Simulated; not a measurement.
# Sn3SrNi, PBE0: a self-consistent calculation at fixed positions

Program: an electronic-structure code (development build), plane waves with its own PAW datasets. The cell is a crystal's, with a point defect. It was generated, and needn't be a real material.

## Input

Lengths are in Å, energies in eV and positions fractional. Keys for the starting density, mixing and convergence are left out.

```yaml
crystal:
  lattice:
    - [0.016714, 4.767848, -0.068955]
    - [4.728472, 0.016714, -0.182049]
    - [2.581527, 2.471419, -5.713706]
  atoms:
    - { symbol: Sn, position: [0.77205, 0.17203, 0.507658] }
    - { symbol: Sr, position: [0.302164, 0.724521, 0.477418] }
    - { symbol: Sn, position: [0.411686, 0.411193, 0.109528] }
    - { symbol: Ni, position: [0.63342, 0.58954, 0.684251] }
    - { symbol: Sn, position: [0.018251, 0.01189, 0.998537] }
kpoints:
  mp_grid: { grid: [3, 3, 2], shift: [0, 0, 0] }
magnetization:
  spin_polarized: false
scf:
  occupations: { method: fermi_dirac }
hamiltonian:
  pseudopotentials: { kind: paw }
  xc: pbe0
basis:
  ecutwfc: 420
```

## Result

The hybrid ran on the mesh above. Its free energy and density were then corrected to a 4×4×3 mesh, by adding the change that a PBE run showed between the two meshes.

- Free energy: -27466.8664 eV per cell, -5493.3733 eV per atom (its zero depends on the PAW datasets)
- Valence electrons: 70
- k-points at the start of the run: 10
- Spin: not polarised

Electrons near each atom are the smooth valence density's integral over a sphere (radii in Å: Sn 1.40, Sr 1.40, Ni 1.38). The spheres may overlap, only waves up to 11 Å⁻¹ are summed, and the values aren't ionic charges.

| Atom | Electrons |
|---|---|
| Sn 1 | 12.27 |
| Sr 2 | 8.25 |
| Sn 3 | 12.29 |
| Ni 4 | 17.89 |
| Sn 5 | 12.05 |

Long-wave Fourier components of the smooth valence density, as the integral over the cell of the density times exp(-iG·r), in electrons:

| h k l | d, Å | Re | Im |
|---|---|---|---|
| 0 0 1 | 5.574 | -5.21 | 7.33 |
| 0 1 1 | 4.468 | -4.87 | -11.7 |
| 1 0 1 | 4.428 | -7.28 | -18.0 |
| 1 0 0 | 4.339 | -9.72 | 9.15 |
| 0 1 0 | 4.232 | -7.85 | -0.66 |
| 1 1 1 | 3.362 | 15.2 | 7.51 |
| 1 -1 0 | 3.344 | 19.9 | 3.36 |
| 0 1 2 | 3.033 | 17.0 | 5.77 |
| 1 1 2 | 2.978 | 16.6 | 6.54 |
| 1 0 2 | 2.972 | 17.9 | 8.32 |
| 1 -1 -1 | 2.911 | 15.7 | -12.8 |
| 1 0 -1 | 2.891 | 19.3 | -8.06 |
| 1 -1 1 | 2.826 | 21.7 | 1.77 |
| 0 1 -1 | 2.818 | 12.4 | 1.84 |

This state isn't known to be the ground state. Spin polarisation was switched off, and a magnetic state may lie much lower.
